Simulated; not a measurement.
# H3, r2SCAN: a self-consistent calculation at fixed positions

Program: an electronic-structure code (development build), plane waves with its own PAW datasets. The cell is a known structure type with other elements put in, at an estimated volume, with no exact symmetry. It was generated, and needn't be a real material.

## Input

Lengths are in Å, energies in eV and positions fractional. Keys for the starting density, mixing and convergence are left out.

```yaml
crystal:
  lattice:
    - [2.58156614, -0.04486438, 0.02181808]
    - [-1.32963626, 2.38158099, 0.02207797]
    - [0.02901986, 0.05066133, 3.59412635]
  atoms:
    - { symbol: H, position: [0.232032, 0.009935, 0.309841] }
    - { symbol: H, position: [0.977203, 0.217359, 0.67923] }
    - { symbol: H, position: [0.714061, 0.733784, 0.008089] }
kpoints:
  mp_grid: { grid: [8, 7, 5], shift: [0.0, 0.5, 0.0] }
magnetization:
  spin_polarized: false
scf:
  occupations: { method: fermi_dirac, width: 0.0112 }
  lower_state_search: "off"
hamiltonian:
  pseudopotentials: { kind: paw }
  xc: r2scan
basis:
  ecutwfc: 500
```

## Result

- Free energy: -43.2126 eV per cell, -14.4042 eV per atom (its zero depends on the PAW datasets)
- Energy extrapolated to zero smearing: -43.2125 eV per cell
- Valence electrons: 3
- k-points at the start of the run: 141
- Spin: not polarised

Electrons near each atom are the smooth valence density's integral over a sphere (radii in Å: H 0.66). The spheres may overlap, only waves up to 11 Å⁻¹ are summed, and the values aren't ionic charges.

| Atom | Electrons |
|---|---|
| H 1 | 0.43 |
| H 2 | 0.44 |
| H 3 | 0.44 |

Long-wave Fourier components of the smooth valence density, as its integral over the cell times exp(-iG·r), in electrons:

| h k l | d, Å | Re | Im |
|---|---|---|---|
| 0 0 1 | 3.593 | 0.12 | -0.04 |
| 0 1 0 | 2.357 | 0.56 | -0.01 |
| 1 -1 0 | 2.297 | 0.58 | 0.07 |
| 1 0 0 | 2.232 | 0.42 | 0.07 |
| 0 1 1 | 1.997 | 0.13 | 0.26 |
| 0 1 -1 | 1.946 | -0.39 | 0.61 |
| 1 -1 1 | 1.936 | -0.29 | -0.03 |
| 1 -1 -1 | 1.934 | 0.76 | 0.06 |
| 1 0 1 | 1.920 | -0.46 | 0.57 |
| 1 0 -1 | 1.872 | 0.11 | 0.17 |
| 0 0 2 | 1.796 | -0.09 | -0.05 |
| 0 1 2 | 1.449 | -0.23 | 0.31 |
| 1 0 2 | 1.419 | -0.01 | 0.12 |
| 1 -1 2 | 1.416 | 0.30 | 0.02 |

This state isn't known to be the ground state.
